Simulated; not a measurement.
# Ni2Y2In4, a composed functional: a self-consistent calculation at fixed positions

Program: an electronic-structure code (development build), plane waves with its own PAW datasets. The cell is strained, with displaced atoms. It was generated, and needn't be a real material.

## Input

Lengths are in Å, energies in eV and positions fractional. Keys for the starting density, mixing and convergence are left out.

```yaml
crystal:
  lattice:
    - [4.361527, 0.077478, -0.041552]
    - [2.08722, -5.216212, -0.012689]
    - [0.070294, 0.011332, -7.217559]
  atoms:
    - { symbol: Ni, position: [0.876422, 0.394024, 0.734539] }
    - { symbol: Ni, position: [0.185751, 0.580055, 0.259898] }
    - { symbol: "Y", position: [0.035766, 0.868094, 0.725748] }
    - { symbol: "Y", position: [0.972047, 0.183566, 0.210761] }
    - { symbol: In, position: [0.297648, 0.293767, 0.935183] }
    - { symbol: In, position: [0.697965, 0.684272, 0.437543] }
    - { symbol: In, position: [0.682733, 0.653988, 0.076278] }
    - { symbol: In, position: [0.416476, 0.30745, 0.525396] }
kpoints:
  mp_grid: { grid: [5, 4, 3], shift: [0.0, 0.0, 0.0] }
magnetization:
  spin_polarized: false
scf:
  occupations: { method: tetrahedron }
  lower_state_search: "off"
hamiltonian:
  pseudopotentials: { kind: paw }
  xc: { exchange: { pbe: 0.38, rpw86: 0.62 }, correlation: pbe }
basis:
  ecutwfc: 420
```

## Result

- Free energy: -41968.8202 eV per cell, -5246.1025 eV per atom (its zero depends on the PAW datasets)
- Valence electrons: 110
- k-points at the start of the run: 31
- Spin: not polarised

Electrons near each atom are the smooth valence density's integral over a sphere (radii in Å: Ni 1.38, Y 1.40, In 1.40). The spheres may overlap, only waves up to 11 Å⁻¹ are summed, and the values aren't ionic charges.

| Atom | Electrons |
|---|---|
| Ni 1 | 17.82 |
| Ni 2 | 17.95 |
| Y 3 | 8.84 |
| Y 4 | 9.05 |
| In 5 | 11.81 |
| In 6 | 11.81 |
| In 7 | 11.76 |
| In 8 | 11.70 |

Long-wave Fourier components of the smooth valence density, as its integral over the cell times exp(-iG·r), in electrons:

| h k l | d, Å | Re | Im |
|---|---|---|---|
| 0 0 1 | 7.216 | -3.09 | -3.26 |
| 0 1 0 | 5.252 | -35.2 | -5.44 |
| 0 1 -1 | 4.252 | -15.9 | -8.62 |
| 0 1 1 | 4.242 | 19.2 | 3.12 |
| 1 0 0 | 4.078 | 12.9 | 0.12 |
| 1 1 0 | 3.976 | -12.1 | -1.77 |
| 0 0 2 | 3.608 | -15.3 | -3.33 |
| 1 0 1 | 3.579 | -6.93 | 1.60 |
| 1 0 -1 | 3.522 | 14.3 | -8.75 |
| 1 1 1 | 3.507 | 8.67 | -6.85 |
| 1 1 -1 | 3.459 | -15.0 | -6.24 |
| 0 1 -2 | 2.978 | 9.04 | -0.18 |
| 0 1 2 | 2.970 | 8.49 | -1.62 |
| 1 -1 0 | 2.779 | 6.51 | 0.68 |

This state isn't known to be the ground state.
